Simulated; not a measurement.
# Tl2Y2Si2, PBE: a self-consistent calculation at fixed positions

Program: an electronic-structure code (development build), plane waves with its own PAW datasets. The cell is a known structure type with other elements put in, at an estimated volume. It was generated, and needn't be a real material.

## Input

Lengths are in Å, energies in eV and positions fractional. Keys for the starting density, mixing and convergence are left out.

```yaml
crystal:
  lattice:
    - [4.526829, 0.0, 0.0]
    - [-2.263414, 3.920352, 0.0]
    - [0.0, 0.0, 8.130172]
  atoms:
    - { symbol: Tl, position: [0.3333, 0.6667, 0.25] }
    - { symbol: Tl, position: [0.6666, 0.3333, 0.75] }
    - { symbol: "Y", position: [0.0, 0.0, 0.0] }
    - { symbol: "Y", position: [0.0, 0.0, 0.5] }
    - { symbol: Si, position: [0.3333, 0.6667, 0.75] }
    - { symbol: Si, position: [0.6666, 0.3333, 0.25] }
kpoints:
  mp_grid: { grid: [5, 5, 3], shift: [0.0, 0.0, 0.0] }
magnetization:
  spin_polarized: false
scf:
  occupations: { method: fermi_dirac, width: 0.1126 }
  lower_state_search: "off"
hamiltonian:
  pseudopotentials: { kind: paw }
  xc: pbe
basis:
  ecutwfc: 420
```

## Result

- Free energy: -31858.0252 eV per cell, -5309.6709 eV per atom (its zero depends on the PAW datasets)
- Energy extrapolated to zero smearing: -31857.9631 eV per cell
- Valence electrons: 56
- k-points at the start of the run: 18
- Spin: not polarised

Electrons near each atom are the smooth valence density's integral over a sphere (radii in Å: Tl 1.40, Y 1.40, Si 1.40). The spheres may overlap, only waves up to 11 Å⁻¹ are summed, and the values aren't ionic charges.

| Atom | Electrons |
|---|---|
| Tl 1 | 11.55 |
| Tl 2 | 11.55 |
| Y 3 | 8.79 |
| Y 4 | 8.79 |
| Si 5 | 3.26 |
| Si 6 | 3.26 |

Long-wave Fourier components of the smooth valence density, as its integral over the cell times exp(-iG·r), in electrons:

| h k l | d, Å | Re | Im |
|---|---|---|---|
| 0 0 2 | 4.065 | -8.00 | 0.00 |
| 0 1 0 | 3.920 | 2.78 | 0.00 |
| 1 0 0 | 3.920 | 2.77 | 0.00 |
| 1 -1 0 | 3.920 | 2.77 | 0.00 |
| 0 1 1 | 3.531 | 11.2 | 0.00 |
| 0 1 -1 | 3.531 | -11.2 | 0.00 |
| 1 0 1 | 3.531 | -11.2 | 0.00 |
| 1 0 -1 | 3.531 | 11.2 | 0.00 |
| 1 -1 1 | 3.531 | 11.2 | 0.00 |
| 1 -1 -1 | 3.531 | -11.2 | 0.00 |
| 0 1 2 | 2.822 | 16.8 | 0.00 |
| 0 1 -2 | 2.822 | 16.8 | 0.00 |
| 1 0 2 | 2.822 | 16.9 | 0.00 |
| 1 0 -2 | 2.822 | 16.9 | 0.00 |

This state isn't known to be the ground state.
